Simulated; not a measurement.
# Ba3In2N6, r2SCAN: a self-consistent calculation at fixed positions

Program: an electronic-structure code (development build), plane waves with its own PAW datasets. The cell is a known structure type with other elements put in, at an estimated volume. It was generated, and needn't be a real material.

## Input

Lengths are in Å, energies in eV and positions fractional. Keys for the starting density, mixing and convergence are left out.

```yaml
crystal:
  lattice:
    - [0.0, 4.247318, 0.0]
    - [4.247318, 0.0, 0.0]
    - [2.123659, 2.123659, -11.0089]
  atoms:
    - { symbol: Ba, position: [0.5, 0.5, 0.0] }
    - { symbol: Ba, position: [0.3167, 0.3167, 0.3666] }
    - { symbol: Ba, position: [0.6833, 0.6833, 0.6334] }
    - { symbol: In, position: [0.1019, 0.1019, 0.7962] }
    - { symbol: In, position: [0.8981, 0.8981, 0.2038] }
    - { symbol: "N", position: [0.584, 0.084, 0.832] }
    - { symbol: "N", position: [0.084, 0.584, 0.832] }
    - { symbol: "N", position: [0.416, 0.916, 0.168] }
    - { symbol: "N", position: [0.916, 0.416, 0.168] }
    - { symbol: "N", position: [0.2, 0.2, 0.6] }
    - { symbol: "N", position: [0.8, 0.8, 0.4] }
kpoints:
  mp_grid: { grid: [4, 4, 2], shift: [0.5, 0.5, 0.0] }
magnetization:
  spin_polarized: false
scf:
  occupations: { method: gaussian, width: 0.0849 }
  lower_state_search: "off"
hamiltonian:
  pseudopotentials: { kind: paw }
  xc: r2scan
basis:
  ecutwfc: 500
```

## Result

- Free energy: -31421.8887 eV per cell, -2856.5353 eV per atom (its zero depends on the PAW datasets)
- Energy extrapolated to zero smearing: -31421.8586 eV per cell
- Valence electrons: 86
- k-points at the start of the run: 12
- Spin: not polarised

Electrons near each atom are the smooth valence density's integral over a sphere (radii in Å: Ba 1.40, In 1.40, N 1.02). The spheres may overlap, only waves up to 11 Å⁻¹ are summed, and the values aren't ionic charges.

| Atom | Electrons |
|---|---|
| Ba 1 | 7.44 |
| Ba 2 | 7.40 |
| Ba 3 | 7.40 |
| In 4 | 11.81 |
| In 5 | 11.81 |
| N 6 | 4.65 |
| N 7 | 4.65 |
| N 8 | 4.65 |
| N 9 | 4.65 |
| N 10 | 4.59 |
| N 11 | 4.59 |

Long-wave Fourier components of the smooth valence density, as its integral over the cell times exp(-iG·r), in electrons:

| h k l | d, Å | Re | Im |
|---|---|---|---|
| 0 0 1 | 11.009 | 5.68 | 0.00 |
| 0 0 2 | 5.504 | -18.9 | 0.00 |
| 0 1 0 | 4.170 | 7.61 | 0.00 |
| 0 1 1 | 4.170 | 7.60 | 0.00 |
| 1 0 0 | 4.170 | 7.61 | 0.00 |
| 1 0 1 | 4.170 | 7.60 | 0.00 |
| 0 1 2 | 3.676 | -8.26 | 0.00 |
| 0 1 -1 | 3.676 | -8.26 | 0.00 |
| 1 0 2 | 3.676 | -8.26 | 0.00 |
| 1 0 -1 | 3.676 | -8.26 | 0.00 |
| 0 0 3 | 3.670 | -14.4 | 0.00 |
| 0 1 -2 | 3.057 | -18.0 | 0.00 |
| 1 0 -2 | 3.057 | -18.0 | 0.00 |
| 0 1 3 | 3.057 | -18.0 | 0.00 |

This state isn't known to be the ground state.
